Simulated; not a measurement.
# SeCH2, PBEsol: a self-consistent calculation at fixed positions

Program: an electronic-structure code (development build), plane waves with its own PAW datasets. The system is an isolated atom, molecule or cluster in a periodic box.

## Input

Lengths are in Å, energies in eV and positions fractional. Keys for the starting density, mixing and convergence are left out.

```yaml
crystal:
  lattice:
    - [10.429458, 0.0, 0.0]
    - [0.0, 10.523951, 0.0]
    - [0.0, 0.0, 10.95973]
  atoms:
    - { symbol: Se, position: [0.579450157, 0.551611288, 0.407901859], spin: 1.0 }
    - { symbol: C, position: [0.486078202, 0.498689564, 0.554603825], spin: 1.0 }
    - { symbol: H, position: [0.435389978, 0.575768305, 0.592098141] }
    - { symbol: H, position: [0.420549843, 0.424231695, 0.532428607] }
kpoints:
  mp_grid: { grid: [1, 1, 1], shift: [0.0, 0.0, 0.0] }
magnetization:
  spin_polarized: true
scf:
  occupations: { method: fermi_dirac, width: 0.0565 }
hamiltonian:
  pseudopotentials: { kind: paw }
  xc: pbesol
basis:
  ecutwfc: 420
```

## Result

- Free energy: -5699.2107 eV per cell, -1424.8027 eV per atom (its zero depends on the PAW datasets)
- Energy extrapolated to zero smearing: -5699.2084 eV per cell
- Valence electrons: 22
- k-points at the start of the run: 1
- Spin: collinear, with every site's spin moment under 0.01 μB

Electrons near each atom are the smooth valence density's integral over a sphere (radii in Å: Se 1.40, C 1.06, H 0.66). The spheres may overlap, only waves up to 11 Å⁻¹ are summed, and the values aren't ionic charges.

| Atom | Electrons |
|---|---|
| Se 1 | 14.88 |
| C 2 | 4.03 |
| H 3 | 0.91 |
| H 4 | 0.88 |

Long-wave Fourier components of the smooth valence density, as its integral over the cell times exp(-iG·r), in electrons:

| h k l | d, Å | Re | Im |
|---|---|---|---|
| 0 0 1 | 10.960 | -18.3 | -6.51 |
| 0 1 0 | 10.524 | -20.1 | 4.87 |
| 1 0 0 | 10.430 | -19.0 | 6.32 |
| 0 1 1 | 7.591 | 19.1 | 1.98 |
| 0 1 -1 | 7.591 | 14.3 | -9.84 |
| 1 0 1 | 7.555 | 20.2 | 0.32 |
| 1 0 -1 | 7.555 | 11.6 | -10.4 |
| 1 1 0 | 7.408 | 15.1 | -9.88 |
| 1 -1 0 | 7.408 | 19.7 | -1.64 |
| 1 1 1 | 6.137 | -18.6 | 4.27 |
| 1 1 -1 | 6.137 | -6.72 | 11.6 |
| 1 -1 1 | 6.137 | -18.3 | -4.82 |
| 1 -1 -1 | 6.137 | -14.6 | 7.33 |
| 0 0 2 | 5.480 | 9.40 | 9.67 |

This state isn't known to be the ground state.
